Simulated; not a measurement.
# Ni2Y2Si4, a composed functional: a self-consistent calculation at fixed positions

Program: an electronic-structure code (development build), plane waves with its own PAW datasets. The cell is a known structure type with other elements put in, then strained and with its atoms displaced. It was generated, and needn't be a real material.

## Input

Lengths are in Å, energies in eV and positions fractional. Keys for the starting density, mixing and convergence are left out.

```yaml
crystal:
  lattice:
    - [4.052184, 0.003772, 0.042177]
    - [2.021538, -4.932328, 0.011969]
    - [-0.071351, -0.012778, -7.009185]
  atoms:
    - { symbol: Ni, position: [0.710604, 0.401089, 0.752795] }
    - { symbol: Ni, position: [0.23776, 0.566868, 0.249696] }
    - { symbol: "Y", position: [0.075761, 0.856252, 0.766078] }
    - { symbol: "Y", position: [0.95057, 0.143976, 0.264401] }
    - { symbol: Si, position: [0.342931, 0.298334, 0.937166] }
    - { symbol: Si, position: [0.674511, 0.760428, 0.496945] }
    - { symbol: Si, position: [0.553905, 0.759793, 0.021647] }
    - { symbol: Si, position: [0.318798, 0.325278, 0.5583] }
kpoints:
  mp_grid: { grid: [3, 2, 2], shift: [0, 0, 0] }
magnetization:
  spin_polarized: false
scf:
  occupations: { method: fermi_dirac }
hamiltonian:
  pseudopotentials: { kind: paw }
  xc:
    exchange: pbe
    correlation: pbe
    exx: { coeff: 0.202, omega: 0.151 }
basis:
  ecutwfc: 420
```

## Result

The hybrid ran on the mesh above. Its free energy and density were then corrected to a 5×4×3 mesh, by adding the change that a PBE run showed between the two meshes.

- Free energy: -21924.9406 eV per cell, -2740.6176 eV per atom (its zero depends on the PAW datasets)
- Valence electrons: 74
- k-points at the start of the run: 8
- Spin: not polarised

Electrons near each atom are the smooth valence density's integral over a sphere (radii in Å: Ni 1.38, Y 1.40, Si 1.40). The spheres may overlap, only waves up to 11 Å⁻¹ are summed, and the values aren't ionic charges.

| Atom | Electrons |
|---|---|
| Ni 1 | 18.08 |
| Ni 2 | 17.67 |
| Y 3 | 9.15 |
| Y 4 | 8.81 |
| Si 5 | 3.40 |
| Si 6 | 3.22 |
| Si 7 | 3.31 |
| Si 8 | 3.44 |

Long-wave Fourier components of the smooth valence density, as its integral over the cell times exp(-iG·r), in electrons:

| h k l | d, Å | Re | Im |
|---|---|---|---|
| 0 0 1 | 7.008 | 0.37 | 1.92 |
| 0 1 0 | 4.934 | -19.5 | -2.37 |
| 0 1 1 | 4.041 | 5.96 | 1.87 |
| 0 1 -1 | 4.028 | -5.80 | -0.25 |
| 1 0 0 | 3.750 | 5.36 | -2.42 |
| 1 1 0 | 3.746 | 23.4 | 3.98 |
| 0 0 2 | 3.504 | -36.0 | 2.53 |
| 1 0 -1 | 3.335 | 22.0 | 4.36 |
| 1 1 -1 | 3.328 | -15.1 | -6.54 |
| 1 1 1 | 3.279 | 17.1 | 5.77 |
| 1 0 1 | 3.279 | -23.6 | -6.14 |
| 0 1 2 | 2.862 | 17.3 | 3.79 |
| 0 1 -2 | 2.852 | 16.3 | 1.97 |
| 1 0 -2 | 2.587 | -6.57 | -0.50 |

This state isn't known to be the ground state.
